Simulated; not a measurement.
# Hg2Se4Li, r2SCAN: a self-consistent calculation at fixed positions

Program: an electronic-structure code (development build), plane waves with its own PAW datasets. The cell is a known structure type with other elements put in, then strained and with its atoms displaced. It was generated, and needn't be a real material.

## Input

Lengths are in Å, energies in eV and positions fractional. Keys for the starting density, mixing and convergence are left out.

```yaml
crystal:
  lattice:
    - [0.004811, 5.616451, 0.031381]
    - [5.621351, 0.004811, -0.030837]
    - [2.843926, 2.779242, -5.728605]
  atoms:
    - { symbol: Hg, position: [0.505884, 0.515018, 0.98258] }
    - { symbol: Hg, position: [0.242502, 0.753952, 0.497614] }
    - { symbol: Se, position: [0.876945, 0.306656, 0.777512] }
    - { symbol: Se, position: [0.703689, 0.641386, 0.221426] }
    - { symbol: Se, position: [0.356505, 0.911789, 0.755607] }
    - { symbol: Se, position: [0.079803, 0.126641, 0.229461] }
    - { symbol: Li, position: [0.765826, 0.248622, 0.489319] }
kpoints:
  mp_grid: { grid: [4, 4, 3], shift: [0.0, 0.5, 0.5] }
magnetization:
  spin_polarized: false
scf:
  occupations: { method: cold, width: 0.0206 }
  lower_state_search: "off"
hamiltonian:
  pseudopotentials: { kind: paw }
  xc: r2scan
basis:
  ecutwfc: 500
```

## Result

- Free energy: -49773.5802 eV per cell, -7110.5115 eV per atom (its zero depends on the PAW datasets)
- Energy extrapolated to zero smearing: -49773.5801 eV per cell
- Valence electrons: 107
- k-points at the start of the run: 24
- Spin: not polarised

Electrons near each atom are the smooth valence density's integral over a sphere (radii in Å: Hg 1.40, Se 1.40, Li 1.40). The spheres may overlap, only waves up to 11 Å⁻¹ are summed, and the values aren't ionic charges.

| Atom | Electrons |
|---|---|
| Hg 1 | 18.66 |
| Hg 2 | 18.57 |
| Se 3 | 14.86 |
| Se 4 | 14.81 |
| Se 5 | 14.95 |
| Se 6 | 14.88 |
| Li 7 | 3.12 |

Long-wave Fourier components of the smooth valence density, as its integral over the cell times exp(-iG·r), in electrons:

| h k l | d, Å | Re | Im |
|---|---|---|---|
| 0 0 1 | 5.728 | 4.72 | 1.59 |
| 0 1 1 | 5.068 | -11.5 | -9.88 |
| 1 0 0 | 5.065 | -6.16 | -8.24 |
| 0 1 0 | 5.025 | -8.23 | 11.0 |
| 1 0 1 | 5.021 | -7.69 | 8.84 |
| 1 1 1 | 3.977 | -0.61 | 0.49 |
| 1 -1 0 | 3.969 | -1.69 | -0.04 |
| 1 -1 -1 | 3.287 | 31.7 | 42.4 |
| 1 1 0 | 3.267 | 28.4 | -43.9 |
| 1 1 2 | 3.266 | 26.7 | 45.5 |
| 1 -1 1 | 3.239 | 27.4 | -38.3 |
| 0 1 2 | 3.175 | -15.3 | 12.9 |
| 1 0 -1 | 3.174 | -18.1 | 20.9 |
| 0 1 -1 | 3.143 | -18.7 | -14.3 |

This state isn't known to be the ground state.
